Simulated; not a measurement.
# Ge2Au2Y2, PBE: a self-consistent calculation at fixed positions

Program: an electronic-structure code (development build), plane waves with its own PAW datasets. The cell matches entry 1510171 of the Crystallography Open Database, at 1.042 times its volume per atom.

## Input

Lengths are in Å, energies in eV and positions fractional. Keys for the starting density, mixing and convergence are left out.

```yaml
crystal:
  lattice:
    - [2.235406, 3.871834, 0.0]
    - [-2.235406, 3.871834, 0.0]
    - [0.0, 0.0, 7.409381]
  atoms:
    - { symbol: Ge, position: [0.3333, 0.3334, 0.825] }
    - { symbol: Ge, position: [0.6666, 0.6667, 0.325] }
    - { symbol: Au, position: [0.3333, 0.3334, 0.25] }
    - { symbol: Au, position: [0.6666, 0.6667, 0.75] }
    - { symbol: "Y", position: [0.0, 0.0, 0.0341] }
    - { symbol: "Y", position: [0.0, 0.0, 0.5341] }
kpoints:
  mp_grid: { grid: [5, 5, 3], shift: [0.0, 0.0, 0.5] }
magnetization:
  spin_polarized: false
scf:
  occupations: { method: fermi_dirac }
  lower_state_search: "off"
hamiltonian:
  pseudopotentials: { kind: paw }
  xc: pbe
basis:
  ecutwfc: 420
```

## Result

- Free energy: -42591.1075 eV per cell, -7098.5179 eV per atom (its zero depends on the PAW datasets)
- Energy extrapolated to zero smearing: -42591.0885 eV per cell
- Valence electrons: 88
- k-points at the start of the run: 24
- Spin: not polarised

Electrons near each atom are the smooth valence density's integral over a sphere (radii in Å: Ge 1.40, Au 1.40, Y 1.40). The spheres may overlap, only waves up to 11 Å⁻¹ are summed, and the values aren't ionic charges.

| Atom | Electrons |
|---|---|
| Ge 1 | 13.02 |
| Ge 2 | 13.02 |
| Au 3 | 17.99 |
| Au 4 | 17.99 |
| Y 5 | 8.84 |
| Y 6 | 8.84 |

Long-wave Fourier components of the smooth valence density, as its integral over the cell times exp(-iG·r), in electrons:

| h k l | d, Å | Re | Im |
|---|---|---|---|
| 0 1 0 | 3.872 | -11.7 | 0.01 |
| 1 0 0 | 3.872 | -11.7 | -0.01 |
| 1 1 0 | 3.872 | -11.7 | 0.00 |
| 0 0 2 | 3.705 | -28.3 | 12.1 |
| 0 1 1 | 3.432 | -6.53 | -8.23 |
| 0 1 -1 | 3.432 | 6.52 | -8.23 |
| 1 0 1 | 3.432 | -6.52 | -8.23 |
| 1 0 -1 | 3.432 | 6.53 | -8.23 |
| 1 1 1 | 3.432 | 6.53 | 8.23 |
| 1 1 -1 | 3.432 | -6.53 | 8.23 |
| 0 1 2 | 2.677 | 23.9 | -11.1 |
| 0 1 -2 | 2.677 | 23.9 | 11.1 |
| 1 0 2 | 2.677 | 23.9 | -11.1 |
| 1 0 -2 | 2.677 | 23.9 | 11.1 |

This state isn't known to be the ground state.
